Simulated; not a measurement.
# CdN2Br2Cl, a composed functional: a self-consistent calculation at fixed positions

Program: an electronic-structure code (development build), plane waves with its own PAW datasets. The cell is a crystal's, with a point defect. It was generated, and needn't be a real material.

## Input

Lengths are in Å, energies in eV and positions fractional. Keys for the starting density, mixing and convergence are left out.

```yaml
crystal:
  lattice:
    - [4.612682, 4.710267, -0.071222]
    - [4.402321, -4.499905, 0.029479]
    - [0.020163, 0.048642, -4.506835]
  atoms:
    - { symbol: Cd, position: [0.000254, 0.987453, 0.007032] }
    - { symbol: "N", position: [0.230516, 0.737448, 0.042349] }
    - { symbol: "N", position: [0.721662, 0.23189, 0.988991] }
    - { symbol: Br, position: [0.238016, 0.24662, 0.459049] }
    - { symbol: Br, position: [0.783758, 0.770522, 0.494286] }
    - { symbol: Cl, position: [0.438567, 0.032258, 0.057808] }
kpoints:
  mp_grid: { grid: [3, 3, 4], shift: [0.5, 0.0, 0.5] }
magnetization:
  spin_polarized: false
scf:
  occupations: { method: fermi_dirac }
  lower_state_search: "off"
hamiltonian:
  pseudopotentials: { kind: paw }
  xc: { exchange: r2scan, correlation: pbe }
basis:
  ecutwfc: 500
```

## Result

- Free energy: -15694.2904 eV per cell, -2615.7151 eV per atom (its zero depends on the PAW datasets)
- Energy extrapolated to zero smearing: -15694.1128 eV per cell
- Valence electrons: 51
- k-points at the start of the run: 18
- Spin: not polarised

Electrons near each atom are the smooth valence density's integral over a sphere (radii in Å: Cd 1.40, N 1.02, Br 1.40, Cl 1.28). The spheres may overlap, only waves up to 11 Å⁻¹ are summed, and the values aren't ionic charges.

| Atom | Electrons |
|---|---|
| Cd 1 | 18.52 |
| N 2 | 4.20 |
| N 3 | 4.16 |
| Br 4 | 5.93 |
| Br 5 | 5.95 |
| Cl 6 | 5.96 |

Long-wave Fourier components of the smooth valence density, as its integral over the cell times exp(-iG·r), in electrons:

| h k l | d, Å | Re | Im |
|---|---|---|---|
| 1 0 0 | 6.590 | 13.9 | -2.38 |
| 0 1 0 | 6.294 | 24.5 | 0.28 |
| 1 -1 0 | 4.601 | 13.5 | -4.70 |
| 0 0 1 | 4.506 | 19.6 | -4.68 |
| 1 1 0 | 4.504 | 10.3 | 3.54 |
| 1 0 1 | 3.757 | 7.33 | -1.19 |
| 1 0 -1 | 3.683 | 12.6 | -1.96 |
| 0 1 -1 | 3.679 | 18.2 | 2.15 |
| 0 1 1 | 3.648 | 18.4 | -1.85 |
| 2 0 0 | 3.295 | 4.01 | 1.47 |
| 1 -1 1 | 3.254 | -2.45 | -3.13 |
| 1 1 1 | 3.199 | 22.9 | 2.22 |
| 1 -1 -1 | 3.185 | -0.96 | -3.44 |
| 1 1 -1 | 3.172 | 23.1 | 0.41 |

This state isn't known to be the ground state.
